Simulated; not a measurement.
# IWLa2, r2SCAN with spin-orbit coupling: a self-consistent calculation at fixed positions

Program: an electronic-structure code (development build), plane waves with its own PAW datasets. The cell is a known structure type with other elements put in, at an estimated volume. It was generated, and needn't be a real material.

## Input

Lengths are in Å, energies in eV and positions fractional. Keys for the starting density, mixing and convergence are left out.

```yaml
crystal:
  lattice:
    - [2.130982, 3.690962, 0.0]
    - [-2.130982, 3.690962, 0.0]
    - [0.0, -2.460642, 7.946212]
  atoms:
    - { symbol: I, position: [0.0, 0.0001, 0.0001] }
    - { symbol: W, position: [0.5, 0.5, 0.5] }
    - { symbol: La, position: [0.2322, 0.2322, 0.6966] }
    - { symbol: La, position: [0.7678, 0.7678, 0.3034] }
kpoints:
  mp_grid: { grid: [5, 5, 3], shift: [0.0, 0.0, 0.5] }
magnetization:
  noncollinear: true
  spin_orbit: true
scf:
  occupations: { method: fermi_dirac }
hamiltonian:
  pseudopotentials: { kind: paw_fr }
  xc: r2scan
basis:
  ecutwfc: 500
```

## Result

- Free energy: -30389.8032 eV per cell, -7597.4508 eV per atom (its zero depends on the PAW datasets)
- Energy extrapolated to zero smearing: -30389.7147 eV per cell
- Valence electrons: 53
- k-points at the start of the run: 38
- Spin: spinor wavefunctions, with every site's spin moment under 0.01 μB

Electrons near each atom are the smooth valence density's integral over a sphere (radii in Å: I 1.40, W 1.40, La 1.40). The spheres may overlap, only waves up to 11 Å⁻¹ are summed, and the values aren't ionic charges.

| Atom | Electrons |
|---|---|
| I 1 | 15.18 |
| W 2 | 12.64 |
| La 3 | 8.39 |
| La 4 | 8.39 |

Long-wave Fourier components of the smooth valence density, as its integral over the cell times exp(-iG·r), in electrons:

| h k l | d, Å | Re | Im |
|---|---|---|---|
| 0 0 1 | 7.946 | -3.39 | -0.01 |
| 0 0 2 | 3.973 | 12.9 | -0.02 |
| 0 1 0 | 3.647 | 3.95 | -0.01 |
| 1 0 0 | 3.647 | 3.95 | 0.00 |
| 1 1 -1 | 3.647 | 3.95 | 0.00 |
| 0 1 -1 | 3.526 | 10.3 | 0.00 |
| 1 0 -1 | 3.526 | 10.3 | 0.01 |
| 1 1 0 | 3.526 | 10.3 | -0.01 |
| 0 1 1 | 3.138 | 26.1 | -0.01 |
| 1 0 1 | 3.138 | 26.1 | -0.01 |
| 1 1 -2 | 3.138 | 26.1 | 0.01 |
| 0 1 -2 | 2.919 | 6.83 | 0.01 |
| 1 0 -2 | 2.919 | 6.83 | 0.01 |
| 1 1 1 | 2.919 | 6.83 | -0.01 |

A later search on this cell and these settings reached a state 49 meV per atom lower, so the state above isn't the ground state.
